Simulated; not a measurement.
# Si2Zr2Co2, a composed functional: a self-consistent calculation at fixed positions

Program: an electronic-structure code (development build), plane waves with its own PAW datasets. The cell is a known structure type with other elements put in, at an estimated volume. It was generated, and needn't be a real material.

## Input

Lengths are in Å, energies in eV and positions fractional. Keys for the starting density, mixing and convergence are left out.

```yaml
crystal:
  lattice:
    - [3.794091, 0.0, 0.0]
    - [0.0, 3.794091, 0.0]
    - [0.0, 0.0, 6.218094]
  atoms:
    - { symbol: Si, position: [0.0, 0.5, 0.81] }
    - { symbol: Si, position: [0.5, 0.0, 0.19] }
    - { symbol: Zr, position: [0.0, 0.5, 0.31] }
    - { symbol: Zr, position: [0.5, 0.0, 0.69] }
    - { symbol: Co, position: [0.0, 0.0, 0.0] }
    - { symbol: Co, position: [0.5, 0.5, 0.0] }
kpoints:
  mp_grid: { grid: [5, 5, 3], shift: [0.0, 0.0, 0.5] }
magnetization:
  spin_polarized: false
scf:
  occupations: { method: fermi_dirac, width: 0.0354 }
  lower_state_search: "off"
hamiltonian:
  pseudopotentials: { kind: paw }
  xc: { exchange: r2scan, correlation: pbe }
basis:
  ecutwfc: 500
```

## Result

- Free energy: -19933.2044 eV per cell, -3322.2007 eV per atom (its zero depends on the PAW datasets)
- Energy extrapolated to zero smearing: -19933.1873 eV per cell
- Valence electrons: 66
- k-points at the start of the run: 12
- Spin: not polarised

Electrons near each atom are the smooth valence density's integral over a sphere (radii in Å: Si 1.40, Zr 1.40, Co 1.39). The spheres may overlap, only waves up to 11 Å⁻¹ are summed, and the values aren't ionic charges.

| Atom | Electrons |
|---|---|
| Si 1 | 4.11 |
| Si 2 | 4.11 |
| Zr 3 | 10.06 |
| Zr 4 | 10.06 |
| Co 5 | 17.65 |
| Co 6 | 17.65 |

Long-wave Fourier components of the smooth valence density, as the integral over the cell of the density times exp(-iG·r), in electrons:

| h k l | d, Å | Re | Im |
|---|---|---|---|
| 0 0 1 | 6.218 | 26.4 | 0.00 |
| 0 1 1 | 3.239 | 0.00 | 9.39 |
| 0 1 -1 | 3.239 | 0.00 | -9.39 |
| 1 0 1 | 3.239 | 0.00 | -9.39 |
| 1 0 -1 | 3.239 | 0.00 | 9.39 |
| 0 0 2 | 3.109 | 14.9 | 0.00 |
| 1 1 0 | 2.683 | 12.2 | 0.00 |
| 1 -1 0 | 2.683 | 12.2 | 0.00 |
| 1 1 1 | 2.463 | 25.4 | 0.00 |
| 1 1 -1 | 2.463 | 25.4 | 0.00 |
| 1 -1 1 | 2.463 | 25.4 | 0.00 |
| 1 -1 -1 | 2.463 | 25.4 | 0.00 |
| 0 1 2 | 2.405 | 0.00 | -6.46 |
| 0 1 -2 | 2.405 | 0.00 | 6.46 |

This state isn't known to be the ground state. Spin polarisation was switched off, and a magnetic state may lie much lower.
